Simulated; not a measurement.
# Au3Cl3Se2HoRb, PBE: a self-consistent calculation at fixed positions

Program: an electronic-structure code (development build), plane waves with its own PAW datasets. The cell is a stack of two films. It was generated, and needn't be a real material.

## Input

Lengths are in Å, energies in eV and positions fractional. Keys for the starting density, mixing and convergence are left out.

```yaml
crystal:
  lattice:
    - [4.19007, 0.03633, 0.037719]
    - [2.063572, -3.640397, -0.027139]
    - [0.166633, 0.234645, 18.570929]
  atoms:
    - { symbol: Au, position: [0.32427, 0.138343, 0.151425] }
    - { symbol: Au, position: [0.662143, 0.437309, 0.320365] }
    - { symbol: Au, position: [0.915724, 0.758055, 0.481398] }
    - { symbol: Cl, position: [0.735139, 0.395427, 0.038281] }
    - { symbol: Cl, position: [0.961022, 0.833729, 0.221205] }
    - { symbol: Cl, position: [0.36491, 0.043238, 0.396751] }
    - { symbol: Se, position: [0.202091, 0.372506, 0.770199] }
    - { symbol: Se, position: [0.905287, 0.956594, 0.594244] }
    - { symbol: Ho, position: [0.518945, 0.680039, 0.706674] }
    - { symbol: Rb, position: [0.852681, 0.016681, 0.920973] }
kpoints:
  mp_grid: { grid: [5, 5, 1], shift: [0.5, 0.5, 0.5] }
magnetization:
  spin_polarized: false
scf:
  occupations: { method: fermi_dirac }
  lower_state_search: "off"
hamiltonian:
  pseudopotentials: { kind: paw }
  xc: pbe
basis:
  ecutwfc: 420
```

## Result

- Free energy: -68212.9462 eV per cell, -6821.2946 eV per atom (its zero depends on the PAW datasets)
- Energy extrapolated to zero smearing: -68212.5775 eV per cell
- Valence electrons: 140
- k-points at the start of the run: 13
- Spin: not polarised

Electrons near each atom are the smooth valence density's integral over a sphere (radii in Å: Au 1.40, Cl 1.28, Se 1.40, Ho 1.40, Rb 1.40). The spheres may overlap, only waves up to 11 Å⁻¹ are summed, and the values aren't ionic charges.

| Atom | Electrons |
|---|---|
| Au 1 | 17.52 |
| Au 2 | 17.56 |
| Au 3 | 17.82 |
| Cl 4 | 6.20 |
| Cl 5 | 6.09 |
| Cl 6 | 6.14 |
| Se 7 | 15.23 |
| Se 8 | 15.14 |
| Ho 9 | 18.97 |
| Rb 10 | 7.53 |

Long-wave Fourier components of the smooth valence density, as its integral over the cell times exp(-iG·r), in electrons:

| h k l | d, Å | Re | Im |
|---|---|---|---|
| 0 0 1 | 18.564 | -22.3 | 1.65 |
| 0 0 2 | 9.282 | -19.8 | -11.9 |
| 0 0 3 | 6.188 | -0.38 | -15.7 |
| 0 0 4 | 4.641 | 8.80 | 7.54 |
| 0 0 5 | 3.713 | -11.9 | 26.3 |
| 1 0 0 | 3.662 | 1.11 | 9.53 |
| 0 1 0 | 3.657 | 1.61 | 5.50 |
| 1 0 1 | 3.612 | -4.85 | -11.6 |
| 1 1 0 | 3.609 | -2.57 | 3.66 |
| 0 1 -1 | 3.605 | 14.1 | -20.6 |
| 1 0 -1 | 3.574 | -15.9 | -19.3 |
| 0 1 1 | 3.571 | -16.3 | -31.3 |
| 1 1 1 | 3.545 | -11.2 | -8.93 |
| 1 1 -1 | 3.541 | -1.19 | -12.0 |

This state isn't known to be the ground state.
